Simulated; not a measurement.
# F6NaVCs2, PBE +U: a self-consistent calculation at fixed positions

Program: an electronic-structure code (development build), plane waves with its own PAW datasets. The cell is a known structure type with other elements put in, then strained and with its atoms displaced. It was generated, and needn't be a real material.

## Input

Lengths are in Å, energies in eV and positions fractional. Keys for the starting density, mixing and convergence are left out.

```yaml
crystal:
  lattice:
    - [-0.007667, 4.50373, 4.504708]
    - [4.493463, 0.001884, 4.495157]
    - [4.494072, 4.494788, 0.001274]
  atoms:
    - { symbol: F, position: [0.779083, 0.203507, 0.220058] }
    - { symbol: F, position: [0.188066, 0.791716, 0.233346] }
    - { symbol: F, position: [0.229656, 0.781954, 0.789814] }
    - { symbol: F, position: [0.788483, 0.206061, 0.776769] }
    - { symbol: F, position: [0.199988, 0.235254, 0.777788] }
    - { symbol: F, position: [0.794105, 0.795663, 0.19758] }
    - { symbol: Na, position: [0.510805, 0.492592, 0.499267] }
    - { symbol: V, position: [0.005386, 0.997894, 0.006446] }
    - { symbol: Cs, position: [0.255628, 0.241345, 0.237423] }
    - { symbol: Cs, position: [0.757144, 0.752213, 0.75466] }
kpoints:
  mp_grid: { grid: [4, 4, 4], shift: [0.0, 0.0, 0.0] }
magnetization:
  spin_polarized: true
scf:
  occupations: { method: gaussian, width: 0.139 }
hamiltonian:
  pseudopotentials: { kind: paw }
  xc: pbe
  hubbard:
    projectors: all-electron-ortho-atomic
    sites: [{ species: V, l: d, u_eff: 1.6 }]
    double_counting: amf
basis:
  ecutwfc: 420
```

## Result

- Free energy: -20602.8770 eV per cell, -2060.2877 eV per atom (its zero depends on the PAW datasets)
- Energy extrapolated to zero smearing: -20602.8770 eV per cell
- Valence electrons: 82
- k-points at the start of the run: 36
- Spin: collinear
- Total spin moment of the cell: about -2.0 μB

Electrons near each atom are the smooth valence density's integral over a sphere (radii in Å: F 0.96, Na 1.40, V 1.40, Cs 1.40). The spheres may overlap, only waves up to 11 Å⁻¹ are summed, and the values aren't ionic charges. The spin moments are the program's own, from other spheres that don't overlap.

| Atom | Electrons | Spin moment, μB |
|---|---|---|
| F 1 | 6.73 | -0.02 |
| F 2 | 6.74 | -0.03 |
| F 3 | 6.72 | -0.02 |
| F 4 | 6.71 | -0.01 |
| F 5 | 6.72 | -0.02 |
| F 6 | 6.74 | -0.02 |
| Na 7 | 8.15 | 0.00 |
| V 8 | 13.28 | -1.40 |
| Cs 9 | 6.70 | 0.00 |
| Cs 10 | 6.70 | 0.00 |

Eigenvalues of the Hubbard occupation matrices (spin up; spin down):

- V 8 3d: 0.09 0.09 0.12 0.20 0.20; 0.12 0.20 0.21 0.99 0.99

Long-wave Fourier components of the smooth valence density, as its integral over the cell times exp(-iG·r), in electrons:

| h k l | d, Å | Re | Im |
|---|---|---|---|
| 1 0 0 | 5.204 | 12.9 | 0.50 |
| 1 1 1 | 5.193 | 11.3 | -0.42 |
| 0 0 1 | 5.191 | 11.5 | -0.27 |
| 0 1 0 | 5.190 | 12.5 | -0.32 |
| 1 1 0 | 4.499 | 21.3 | 2.00 |
| 1 0 1 | 4.498 | 21.0 | -1.08 |
| 0 1 1 | 4.498 | 21.1 | -1.10 |
| 2 1 1 | 3.185 | 13.4 | -3.47 |
| 1 0 -1 | 3.184 | 12.9 | 0.86 |
| 1 -1 0 | 3.183 | 13.2 | -0.14 |
| 1 1 2 | 3.178 | 12.6 | 0.35 |
| 1 2 1 | 3.178 | 13.2 | 1.31 |
| 0 1 -1 | 3.177 | 12.8 | 2.99 |
| 2 1 0 | 2.717 | -1.92 | 1.17 |

This state isn't known to be the ground state.
